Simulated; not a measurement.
# ReO3, LDA with spin-orbit coupling: a self-consistent calculation at fixed positions

Program: an electronic-structure code (development build), plane waves with its own PAW datasets. The cell matches entry 1537890 of the Crystallography Open Database, at 0.999 times its volume per atom.

## Input

Lengths are in Å, energies in eV and positions fractional. Keys for the starting density, mixing and convergence are left out.

```yaml
crystal:
  lattice:
    - [3.7465952, 0.0, 0.0]
    - [0.0, 3.7465952, 0.0]
    - [0.0, 0.0, 3.7465952]
  atoms:
    - { symbol: Re, position: [0.0, 0.0, 0.0], spin: 2, spin_axis: [-0.25298, 0.49089, -0.83368] }
    - { symbol: O, position: [0.5, 0.0, 0.0] }
    - { symbol: O, position: [0.0, 0.5, 0.0] }
    - { symbol: O, position: [0.0, 0.0, 0.5] }
kpoints:
  mp_grid: { grid: [5, 5, 5], shift: [0.5, 0.5, 0.5] }
magnetization:
  noncollinear: true
  spin_orbit: true
scf:
  occupations: { method: cold, width: 0.0527 }
hamiltonian:
  pseudopotentials: { kind: paw_fr }
  xc: lda
basis:
  ecutwfc: 420
```

## Result

- Free energy: -12298.6037 eV per cell, -3074.6509 eV per atom (its zero depends on the PAW datasets)
- Energy extrapolated to zero smearing: -12298.6030 eV per cell
- Valence electrons: 33
- k-points at the start of the run: 63
- Spin: spinor wavefunctions, with every site's spin moment under 0.01 μB

Electrons near each atom are the smooth valence density's integral over a sphere (radii in Å: Re 1.40, O 0.95). The spheres may overlap, only waves up to 11 Å⁻¹ are summed, and the values aren't ionic charges.

| Atom | Electrons |
|---|---|
| Re 1 | 15.04 |
| O 2 | 5.79 |
| O 3 | 5.79 |
| O 4 | 5.79 |

Long-wave Fourier components of the smooth valence density, as its integral over the cell times exp(-iG·r), in electrons:

| h k l | d, Å | Re | Im |
|---|---|---|---|
| 0 0 1 | 3.747 | 14.6 | 0.00 |
| 0 1 0 | 3.747 | 14.6 | 0.00 |
| 1 0 0 | 3.747 | 14.6 | 0.00 |
| 0 1 1 | 2.649 | 2.88 | 0.00 |
| 0 1 -1 | 2.649 | 2.88 | 0.00 |
| 1 0 1 | 2.649 | 2.88 | 0.00 |
| 1 0 -1 | 2.649 | 2.88 | 0.00 |
| 1 1 0 | 2.649 | 2.88 | 0.00 |
| 1 -1 0 | 2.649 | 2.88 | 0.00 |
| 1 1 1 | 2.163 | -4.70 | 0.00 |
| 1 1 -1 | 2.163 | -4.70 | 0.00 |
| 1 -1 1 | 2.163 | -4.70 | 0.00 |
| 1 -1 -1 | 2.163 | -4.70 | 0.00 |
| 0 0 2 | 1.873 | 12.2 | 0.00 |

This state isn't known to be the ground state.
